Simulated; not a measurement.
# O2LiCr, a composed functional: a self-consistent calculation at fixed positions

Program: an electronic-structure code (development build), plane waves with its own PAW datasets. The cell is strained, with displaced atoms. It was generated, and needn't be a real material.

## Input

Lengths are in Å, energies in eV and positions fractional. Keys for the starting density, mixing and convergence are left out.

```yaml
crystal:
  lattice:
    - [2.905701, 0.017386, 0.058291]
    - [-1.437793, 2.443232, -0.014053]
    - [0.086619, -1.605717, 4.813794]
  atoms:
    - { symbol: O, position: [0.203626, 0.438405, 0.722451], spin: 0.0 }
    - { symbol: O, position: [0.733679, 0.469944, 0.263749], spin: 0.0 }
    - { symbol: Li, position: [0.018282, 0.003879, 0.003775], spin: 0.0 }
    - { symbol: Cr, position: [0.499702, 0.032656, 0.524375], spin: 3.0 }
kpoints:
  mp_grid: { grid: [7, 8, 4], shift: [0, 0, 0] }
magnetization:
  spin_polarized: true
scf:
  occupations: { method: fermi_dirac }
hamiltonian:
  pseudopotentials: { kind: paw }
  xc: { exchange: pbesol, correlation: pbesol, exx: { coeff: 0.088 } }
basis:
  ecutwfc: 420
```

## Result

- Free energy: -4680.9875 eV per cell, -1170.2469 eV per atom (its zero depends on the PAW datasets)
- Energy extrapolated to zero smearing: -4680.9875 eV per cell
- Valence electrons: 29
- k-points at the start of the run: 114
- Spin: collinear
- Total spin moment of the cell: about 3.0 μB

Electrons near each atom are the smooth valence density's integral over a sphere (radii in Å: O 0.95, Li 1.40, Cr 1.40). The spheres may overlap, only waves up to 11 Å⁻¹ are summed, and the values aren't ionic charges. The spin moments are the program's own, from other spheres that don't overlap.

| Atom | Electrons | Spin moment, μB |
|---|---|---|
| O 1 | 5.84 | 0.05 |
| O 2 | 5.71 | 0.05 |
| Li 3 | 3.48 | 0.00 |
| Cr 4 | 14.42 | 2.25 |

Long-wave Fourier components of the smooth valence density, as the integral over the cell of the density times exp(-iG·r), in electrons:

| h k l | d, Å | Re | Im |
|---|---|---|---|
| 0 0 1 | 4.821 | -10.5 | 1.59 |
| 1 0 0 | 2.492 | -5.75 | -0.09 |
| 1 -1 0 | 2.438 | -6.14 | -1.78 |
| 0 1 -1 | 2.413 | -6.03 | 0.47 |
| 0 0 2 | 2.410 | 1.96 | -3.14 |
| 1 -1 1 | 2.371 | 2.09 | 0.59 |
| 1 0 -1 | 2.343 | 2.05 | -0.09 |
| 0 1 0 | 2.330 | 2.21 | -3.72 |
| 1 0 1 | 2.103 | 14.6 | 0.23 |
| 1 -1 -1 | 2.022 | 13.8 | 1.45 |
| 0 1 -2 | 2.018 | 14.1 | 1.93 |
| 1 -1 2 | 1.912 | -3.44 | 0.39 |
| 0 1 1 | 1.881 | -3.16 | 2.51 |
| 1 0 -2 | 1.859 | -3.53 | -1.83 |

This state isn't known to be the ground state. A hybrid can settle in a wrong state on a partly filled d or f shell, so these values are doubtful.
